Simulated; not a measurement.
# Ga12P11, r2SCAN: a self-consistent calculation at fixed positions

Program: an electronic-structure code (development build), plane waves with its own PAW datasets. The cell is a crystal's, with a point defect. It was generated, and needn't be a real material.

## Input

Lengths are in Å, energies in eV and positions fractional. Keys for the starting density, mixing and convergence are left out.

```yaml
crystal:
  lattice:
    - [0.0, 5.40464609, 5.40464609]
    - [5.40464609, 0.0, 5.40464609]
    - [8.10696913, 8.10696913, 0.0]
  atoms:
    - { symbol: Ga, position: [0.0, 0.0, 0.0] }
    - { symbol: Ga, position: [0.0, 0.0, 0.333333333] }
    - { symbol: Ga, position: [0.0, 0.0, 0.666666667] }
    - { symbol: Ga, position: [0.0, 0.5, 0.0] }
    - { symbol: Ga, position: [0.0, 0.5, 0.333333333] }
    - { symbol: Ga, position: [0.99934098, 0.500219673, 0.666813116], spin: 0.25 }
    - { symbol: Ga, position: [0.5, 0.0, 0.0] }
    - { symbol: Ga, position: [0.5, 0.0, 0.333333333] }
    - { symbol: Ga, position: [0.500219673, 0.99934098, 0.666813116], spin: 0.25 }
    - { symbol: Ga, position: [0.500219673, 0.500219673, 0.999560653], spin: 0.25 }
    - { symbol: Ga, position: [0.5, 0.5, 0.333333333] }
    - { symbol: Ga, position: [0.500219673, 0.500219673, 0.666813116], spin: 0.25 }
    - { symbol: P, position: [0.125, 0.125, 0.083333333] }
    - { symbol: P, position: [0.125, 0.125, 0.416666667] }
    - { symbol: P, position: [0.125, 0.125, 0.75] }
    - { symbol: P, position: [0.125, 0.625, 0.083333333] }
    - { symbol: P, position: [0.125, 0.625, 0.416666667] }
    - { symbol: P, position: [0.125, 0.625, 0.75] }
    - { symbol: P, position: [0.625, 0.125, 0.083333333] }
    - { symbol: P, position: [0.625, 0.125, 0.416666667] }
    - { symbol: P, position: [0.625, 0.125, 0.75] }
    - { symbol: P, position: [0.625, 0.625, 0.083333333] }
    - { symbol: P, position: [0.625, 0.625, 0.416666667] }
kpoints:
  mp_grid: { grid: [3, 3, 2], shift: [0.5, 0.5, 0.0] }
magnetization:
  spin_polarized: true
scf:
  occupations: { method: fermi_dirac, width: 0.0982 }
hamiltonian:
  pseudopotentials: { kind: paw }
  xc: r2scan
basis:
  ecutwfc: 500
total_charge: 2
```

## Result

- Free energy: -53856.9343 eV per cell, -2341.6058 eV per atom (its zero depends on the PAW datasets)
- Energy extrapolated to zero smearing: -53856.8551 eV per cell
- Valence electrons: 209
- k-points at the start of the run: 8
- Spin: collinear, with every site's spin moment under 0.01 μB

Electrons near each atom are the smooth valence density's integral over a sphere (radii in Å: Ga 1.40, P 1.39). The spheres may overlap, only waves up to 11 Å⁻¹ are summed, and the values aren't ionic charges.

| Atom | Electrons |
|---|---|
| Ga 1 | 12.33 |
| Ga 2 | 12.33 |
| Ga 3 | 12.33 |
| Ga 4 | 12.33 |
| Ga 5 | 12.32 |
| Ga 6 | 12.07 |
| Ga 7 | 12.33 |
| Ga 8 | 12.32 |
| Ga 9 | 12.07 |
| Ga 10 | 12.06 |
| Ga 11 | 12.31 |
| Ga 12 | 12.06 |
| P 13 | 4.66 |
| P 14 | 4.66 |
| P 15 | 4.65 |
| P 16 | 4.66 |
| P 17 | 4.66 |
| P 18 | 4.65 |
| P 19 | 4.66 |
| P 20 | 4.66 |
| P 21 | 4.65 |
| P 22 | 4.65 |
| P 23 | 4.65 |

Long-wave Fourier components of the smooth valence density, as its integral over the cell times exp(-iG·r), in electrons:

| h k l | d, Å | Re | Im |
|---|---|---|---|
| 0 0 1 | 9.361 | 0.04 | -4.55 |
| 1 1 1 | 6.619 | -4.09 | 0.07 |
| 0 1 0 | 6.241 | 2.97 | -2.80 |
| 1 0 0 | 6.241 | 2.97 | -2.80 |
| 0 1 1 | 6.241 | 2.76 | 2.78 |
| 1 0 1 | 6.241 | 2.76 | 2.78 |
| 1 1 0 | 5.405 | -0.01 | 3.62 |
| 1 1 2 | 5.405 | -0.12 | -3.72 |
| 0 0 2 | 4.681 | 3.45 | 0.18 |
| 0 1 -1 | 4.541 | -2.24 | -2.34 |
| 1 0 -1 | 4.541 | -2.24 | -2.34 |
| 0 1 2 | 4.541 | -2.23 | 2.22 |
| 1 0 2 | 4.541 | -2.23 | 2.22 |
| 1 -1 0 | 3.822 | -2.76 | 0.00 |

This state isn't known to be the ground state.
